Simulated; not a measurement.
# N5La3V2, revPBE: a self-consistent calculation at fixed positions

Program: an electronic-structure code (development build), plane waves with its own PAW datasets. The cell is a crystal's, with a point defect. It was generated, and needn't be a real material.

## Input

Lengths are in Å, energies in eV and positions fractional. Keys for the starting density, mixing and convergence are left out.

```yaml
crystal:
  lattice:
    - [-0.086123, 4.101126, 0.01876]
    - [3.96098, -0.086123, -0.070661]
    - [2.120323, 1.958945, -10.386849]
  atoms:
    - { symbol: "N", position: [0.919658, 0.447896, 0.170019] }
    - { symbol: "N", position: [0.42832, 0.961452, 0.166967] }
    - { symbol: "N", position: [0.079249, 0.565394, 0.81427] }
    - { symbol: La, position: [0.039936, 0.019543, 0.993465] }
    - { symbol: V, position: [0.336186, 0.375498, 0.21293] }
    - { symbol: V, position: [0.586616, 0.621554, 0.806193] }
    - { symbol: "N", position: [0.280736, 0.302431, 0.389314] }
    - { symbol: "N", position: [0.707073, 0.695995, 0.601209] }
    - { symbol: La, position: [0.791928, 0.862068, 0.373033] }
    - { symbol: La, position: [0.172179, 0.166205, 0.625095] }
kpoints:
  mp_grid: { grid: [5, 5, 2], shift: [0.0, 0.5, 0.5] }
magnetization:
  spin_polarized: false
scf:
  occupations: { method: methfessel_paxton, width: 0.0606 }
  lower_state_search: "off"
hamiltonian:
  pseudopotentials: { kind: paw }
  xc: revpbe
basis:
  ecutwfc: 420
```

## Result

- Free energy: -26537.2854 eV per cell, -2653.7285 eV per atom (its zero depends on the PAW datasets)
- Energy extrapolated to zero smearing: -26537.2847 eV per cell
- Valence electrons: 84
- k-points at the start of the run: 25
- Spin: not polarised

Electrons near each atom are the smooth valence density's integral over a sphere (radii in Å: N 1.02, La 1.40, V 1.40). The spheres may overlap, only waves up to 11 Å⁻¹ are summed, and the values aren't ionic charges.

| Atom | Electrons |
|---|---|
| N 1 | 4.79 |
| N 2 | 4.80 |
| N 3 | 4.77 |
| La 4 | 8.21 |
| V 5 | 13.23 |
| V 6 | 12.19 |
| N 7 | 4.86 |
| N 8 | 4.71 |
| La 9 | 8.25 |
| La 10 | 8.21 |

Long-wave Fourier components of the smooth valence density, as its integral over the cell times exp(-iG·r), in electrons:

| h k l | d, Å | Re | Im |
|---|---|---|---|
| 0 0 1 | 10.356 | 2.16 | -4.32 |
| 0 0 2 | 5.178 | -16.4 | -1.52 |
| 1 0 0 | 4.027 | -1.64 | -6.12 |
| 1 0 1 | 4.014 | -6.58 | -1.50 |
| 0 1 1 | 3.912 | -14.9 | -2.92 |
| 0 1 0 | 3.861 | -7.65 | -0.19 |
| 1 0 -1 | 3.537 | 9.33 | -3.58 |
| 1 0 2 | 3.512 | 5.12 | 2.69 |
| 0 1 2 | 3.486 | 8.17 | -3.08 |
| 0 0 3 | 3.452 | -9.76 | 2.43 |
| 0 1 -1 | 3.382 | 10.3 | 4.17 |
| 1 0 -2 | 2.925 | 15.4 | 4.03 |
| 0 1 3 | 2.913 | 23.8 | -3.96 |
| 1 -1 0 | 2.909 | 23.6 | 3.95 |

This state isn't known to be the ground state.
